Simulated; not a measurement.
# BH3, PBEsol: a self-consistent calculation at fixed positions

Program: an electronic-structure code (development build), plane waves with its own PAW datasets. The system is an isolated atom, molecule or cluster in a periodic box.

## Input

Lengths are in Å, energies in eV and positions fractional. Keys for the starting density, mixing and convergence are left out.

```yaml
crystal:
  lattice:
    - [11.025468, 0.0, 0.0]
    - [0.0, 9.942928, 0.0]
    - [0.0, 0.0, 11.286899]
  atoms:
    - { symbol: B, position: [0.53072841, 0.498003395, 0.497943301] }
    - { symbol: H, position: [0.425154755, 0.494749717, 0.494967377] }
    - { symbol: H, position: [0.574834753, 0.471443627, 0.584692802] }
    - { symbol: H, position: [0.574845245, 0.528556373, 0.415307198] }
kpoints:
  mp_grid: { grid: [1, 1, 1], shift: [0.0, 0.0, 0.0] }
magnetization:
  spin_polarized: false
scf:
  occupations: { method: fermi_dirac }
  lower_state_search: "off"
hamiltonian:
  pseudopotentials: { kind: paw }
  xc: pbesol
basis:
  ecutwfc: 420
```

## Result

- Free energy: -197.9802 eV per cell, -49.4950 eV per atom (its zero depends on the PAW datasets)
- Energy extrapolated to zero smearing: -197.9802 eV per cell
- Valence electrons: 6
- k-points at the start of the run: 1
- Spin: not polarised

Electrons near each atom are the smooth valence density's integral over a sphere (radii in Å: B 1.15, H 0.66). The spheres may overlap, only waves up to 11 Å⁻¹ are summed, and the values aren't ionic charges.

| Atom | Electrons |
|---|---|
| B 1 | 3.35 |
| H 2 | 0.81 |
| H 3 | 0.84 |
| H 4 | 0.87 |

Long-wave Fourier components of the smooth valence density, as its integral over the cell times exp(-iG·r), in electrons:

| h k l | d, Å | Re | Im |
|---|---|---|---|
| 0 0 1 | 11.287 | -5.46 | -0.06 |
| 1 0 0 | 11.025 | -5.33 | 0.96 |
| 0 1 0 | 9.943 | -5.68 | -0.07 |
| 1 0 1 | 7.887 | 4.85 | -0.75 |
| 1 0 -1 | 7.887 | 4.87 | -0.86 |
| 0 1 1 | 7.461 | 5.38 | 0.13 |
| 0 1 -1 | 7.461 | 4.98 | 0.00 |
| 1 1 0 | 7.384 | 5.04 | -0.85 |
| 1 -1 0 | 7.384 | 5.07 | -0.97 |
| 1 1 1 | 6.179 | -4.77 | 0.72 |
| 1 1 -1 | 6.179 | -4.43 | 0.68 |
| 1 -1 1 | 6.179 | -4.44 | 0.68 |
| 1 -1 -1 | 6.179 | -4.81 | 0.95 |
| 0 0 2 | 5.643 | 4.09 | 0.11 |

This state isn't known to be the ground state.
